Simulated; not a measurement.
# La2Co2O3Se2, PBE: a self-consistent calculation at fixed positions

Program: an electronic-structure code (development build), plane waves with its own PAW datasets. The cell matches entry 4103719 of the Crystallography Open Database, at 1.042 times its volume per atom.

## Input

Lengths are in Å, energies in eV and positions fractional. Keys for the starting density, mixing and convergence are left out.

```yaml
crystal:
  lattice:
    - [-2.05361102, 2.05361102, 9.29754027]
    - [2.05361102, -2.05361102, 9.29754027]
    - [2.05361102, 2.05361102, -9.29754027]
  atoms:
    - { symbol: La, position: [0.68311, 0.68311, 0.0] }
    - { symbol: La, position: [0.31689, 0.31689, 0.0] }
    - { symbol: Co, position: [0.0, 0.5, 0.5] }
    - { symbol: Co, position: [0.5, 0.0, 0.5] }
    - { symbol: O, position: [0.25, 0.75, 0.5] }
    - { symbol: O, position: [0.75, 0.25, 0.5] }
    - { symbol: O, position: [0.5, 0.5, 0.0] }
    - { symbol: Se, position: [0.09517, 0.09517, 0.0] }
    - { symbol: Se, position: [0.90483, 0.90483, 0.0] }
kpoints:
  mp_grid: { grid: [5, 5, 6], shift: [0.0, 0.0, 0.0] }
magnetization:
  spin_polarized: true
scf:
  occupations: { method: fermi_dirac }
hamiltonian:
  pseudopotentials: { kind: paw }
  xc: pbe
total_charge: -1
basis:
  ecutwfc: 420
```

## Result

- Free energy: -35390.4384 eV per cell, -3932.2709 eV per atom (its zero depends on the PAW datasets)
- Energy extrapolated to zero smearing: -35390.3684 eV per cell
- Valence electrons: 107
- k-points at the start of the run: 76 (the crystal's symmetry wasn't imposed)
- Spin: collinear
- Total spin moment of the cell: about -5.0 μB

Electrons near each atom are the smooth valence density's integral over a sphere (radii in Å: La 1.40, Co 1.39, O 0.95, Se 1.40). The spheres may overlap, only waves up to 11 Å⁻¹ are summed, and the values aren't ionic charges. The spin moments are the program's own, from other spheres that don't overlap.

| Atom | Electrons | Spin moment, μB |
|---|---|---|
| La 1 | 8.28 | -0.02 |
| La 2 | 8.28 | -0.02 |
| Co 3 | 16.43 | -2.04 |
| Co 4 | 16.43 | -2.04 |
| O 5 | 5.72 | -0.01 |
| O 6 | 5.72 | -0.01 |
| O 7 | 5.65 | -0.21 |
| Se 8 | 15.16 | -0.12 |
| Se 9 | 15.16 | -0.12 |

Long-wave Fourier components of the smooth valence density, as its integral over the cell times exp(-iG·r), in electrons:

| h k l | d, Å | Re | Im |
|---|---|---|---|
| 1 1 -1 | 9.297 | 25.1 | 0.00 |
| 2 2 -2 | 4.649 | 24.5 | 0.00 |
| 0 1 0 | 4.011 | 11.1 | 0.00 |
| 0 1 -1 | 4.011 | 11.1 | 0.00 |
| 1 0 0 | 4.011 | 11.1 | 0.00 |
| 1 0 -1 | 4.011 | 11.1 | 0.00 |
| 1 2 -2 | 3.424 | -0.73 | 0.00 |
| 1 2 -1 | 3.424 | -0.73 | 0.00 |
| 2 1 -2 | 3.424 | -0.73 | 0.00 |
| 2 1 -1 | 3.424 | -0.73 | 0.00 |
| 3 3 -3 | 3.099 | 7.55 | 0.00 |
| 0 0 1 | 2.904 | -0.26 | 0.00 |
| 1 -1 0 | 2.904 | -0.26 | 0.00 |
| 0 2 -1 | 2.772 | -8.35 | 0.00 |

This state isn't known to be the ground state.
